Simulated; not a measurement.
# Yb2In4P4, r2SCAN: a self-consistent calculation at fixed positions

Program: an electronic-structure code (development build), plane waves with its own PAW datasets. The cell is a known structure type with other elements put in, then strained and with its atoms displaced. It was generated, and needn't be a real material.

## Input

Lengths are in Å, energies in eV and positions fractional. Keys for the starting density, mixing and convergence are left out.

```yaml
crystal:
  lattice:
    - [1.977611, 3.50117, 0.06525]
    - [-1.975354, 3.499866, 0.053716]
    - [0.050178, 0.298796, 17.889281]
  atoms:
    - { symbol: Yb, position: [0.983683, 0.038465, 0.496903] }
    - { symbol: Yb, position: [0.047773, 0.045158, 0.992147] }
    - { symbol: In, position: [0.669214, 0.638778, 0.320006] }
    - { symbol: In, position: [0.2848, 0.37104, 0.824837] }
    - { symbol: In, position: [0.635175, 0.68517, 0.168505] }
    - { symbol: In, position: [0.371223, 0.337436, 0.672024] }
    - { symbol: P, position: [0.315712, 0.372254, 0.389695] }
    - { symbol: P, position: [0.611649, 0.722508, 0.88116] }
    - { symbol: P, position: [0.338343, 0.324958, 0.116838] }
    - { symbol: P, position: [0.662979, 0.640985, 0.616015] }
kpoints:
  mp_grid: { grid: [5, 5, 1], shift: [0.5, 0.0, 0.0] }
magnetization:
  spin_polarized: false
scf:
  occupations: { method: fermi_dirac }
  lower_state_search: standard
hamiltonian:
  pseudopotentials: { kind: paw }
  xc: r2scan
basis:
  ecutwfc: 500
```

## Result

- Free energy: -53101.5752 eV per cell, -5310.1575 eV per atom (its zero depends on the PAW datasets)
- Energy extrapolated to zero smearing: -53101.5259 eV per cell
- Valence electrons: 120
- k-points at the start of the run: 13
- Spin: not polarised

Electrons near each atom are the smooth valence density's integral over a sphere (radii in Å: Yb 1.40, In 1.40, P 1.39). The spheres may overlap, only waves up to 11 Å⁻¹ are summed, and the values aren't ionic charges.

| Atom | Electrons |
|---|---|
| Yb 1 | 21.98 |
| Yb 2 | 22.01 |
| In 3 | 11.53 |
| In 4 | 11.63 |
| In 5 | 11.67 |
| In 6 | 11.66 |
| P 7 | 4.60 |
| P 8 | 4.71 |
| P 9 | 4.68 |
| P 10 | 4.71 |

Long-wave Fourier components of the smooth valence density, as its integral over the cell times exp(-iG·r), in electrons:

| h k l | d, Å | Re | Im |
|---|---|---|---|
| 0 0 1 | 17.881 | 0.37 | 0.85 |
| 0 0 2 | 8.941 | 19.6 | 1.81 |
| 0 0 3 | 5.960 | -1.01 | 1.81 |
| 0 0 4 | 4.470 | 13.4 | 4.54 |
| 0 0 5 | 3.576 | -1.71 | 1.71 |
| 1 1 0 | 3.499 | 14.5 | -12.8 |
| 1 1 1 | 3.456 | -26.0 | -8.17 |
| 1 0 0 | 3.442 | 11.8 | -4.74 |
| 0 1 0 | 3.441 | 10.4 | -7.94 |
| 1 1 -1 | 3.412 | 16.1 | -8.56 |
| 1 0 1 | 3.394 | 19.5 | -6.44 |
| 0 1 1 | 3.386 | 20.3 | 0.75 |
| 0 1 -1 | 3.372 | -17.9 | 1.26 |
| 1 0 -1 | 3.367 | -20.3 | -9.72 |

This state isn't known to be the ground state.
